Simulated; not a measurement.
# Sr2Hg2Si2Se8, a composed functional: a self-consistent calculation at fixed positions

Program: an electronic-structure code (development build), plane waves with its own PAW datasets. The cell is a known structure type with other elements put in, at an estimated volume. It was generated, and needn't be a real material.

## Input

Lengths are in Å, energies in eV and positions fractional. Keys for the starting density, mixing and convergence are left out.

```yaml
crystal:
  lattice:
    - [-10.831897, 0.0, 0.0]
    - [0.0, -5.349053, 3.355253]
    - [0.0, 5.349053, 3.355253]
  atoms:
    - { symbol: Sr, position: [0.0, 0.0, 0.0] }
    - { symbol: Sr, position: [0.5, 0.0, 0.0] }
    - { symbol: Hg, position: [0.25, 0.61211, 0.27383] }
    - { symbol: Hg, position: [0.75, 0.27383, 0.61211] }
    - { symbol: Si, position: [0.25, 0.2701, 0.7057] }
    - { symbol: Si, position: [0.75, 0.7057, 0.2701] }
    - { symbol: Se, position: [0.5834, 0.9133, 0.4641] }
    - { symbol: Se, position: [0.4166, 0.4641, 0.9133] }
    - { symbol: Se, position: [0.9166, 0.9133, 0.4641] }
    - { symbol: Se, position: [0.0834, 0.4641, 0.9133] }
    - { symbol: Se, position: [0.25, 0.9147, 0.7091] }
    - { symbol: Se, position: [0.75, 0.7091, 0.9147] }
    - { symbol: Se, position: [0.25, 0.1958, 0.3282] }
    - { symbol: Se, position: [0.75, 0.3282, 0.1958] }
kpoints:
  mp_grid: { grid: [2, 3, 3], shift: [0.0, 0.5, 0.5] }
magnetization:
  spin_polarized: false
scf:
  occupations: { method: gaussian, width: 0.2634 }
  lower_state_search: "off"
hamiltonian:
  pseudopotentials: { kind: paw }
  xc:
    exchange: { pbe: { weight: 1.0, kappa: 0.591, mu: 0.1589 } }
    correlation: lyp
basis:
  ecutwfc: 420
```

## Result

- Free energy: -79134.4428 eV per cell, -5652.4602 eV per atom (its zero depends on the PAW datasets)
- Energy extrapolated to zero smearing: -79134.4428 eV per cell
- Valence electrons: 196
- k-points at the start of the run: 8
- Spin: not polarised

Electrons near each atom are the smooth valence density's integral over a sphere (radii in Å: Sr 1.40, Hg 1.40, Si 1.40, Se 1.40). The spheres may overlap, only waves up to 11 Å⁻¹ are summed, and the values aren't ionic charges.

| Atom | Electrons |
|---|---|
| Sr 1 | 7.97 |
| Sr 2 | 7.97 |
| Hg 3 | 18.56 |
| Hg 4 | 18.56 |
| Si 5 | 3.86 |
| Si 6 | 3.86 |
| Se 7 | 15.11 |
| Se 8 | 15.11 |
| Se 9 | 15.11 |
| Se 10 | 15.11 |
| Se 11 | 15.17 |
| Se 12 | 15.17 |
| Se 13 | 15.14 |
| Se 14 | 15.14 |

Long-wave Fourier components of the smooth valence density, as its integral over the cell times exp(-iG·r), in electrons:

| h k l | d, Å | Re | Im |
|---|---|---|---|
| 0 0 1 | 5.685 | 1.56 | -2.52 |
| 0 1 0 | 5.685 | 1.56 | -2.52 |
| 2 0 0 | 5.416 | -52.6 | 0.00 |
| 0 1 -1 | 5.349 | -34.5 | 0.00 |
| 1 0 1 | 5.034 | -5.13 | -8.60 |
| 1 0 -1 | 5.034 | 5.13 | -8.60 |
| 1 1 0 | 5.034 | 5.13 | 8.60 |
| 1 -1 0 | 5.034 | -5.13 | 8.60 |
| 1 1 -1 | 4.796 | -23.3 | 0.00 |
| 1 -1 1 | 4.796 | 23.3 | 0.00 |
| 2 0 1 | 3.921 | 18.8 | 13.3 |
| 2 0 -1 | 3.921 | 18.8 | -13.3 |
| 2 1 0 | 3.921 | 18.8 | 13.3 |
| 2 -1 0 | 3.921 | 18.8 | -13.3 |

This state isn't known to be the ground state.
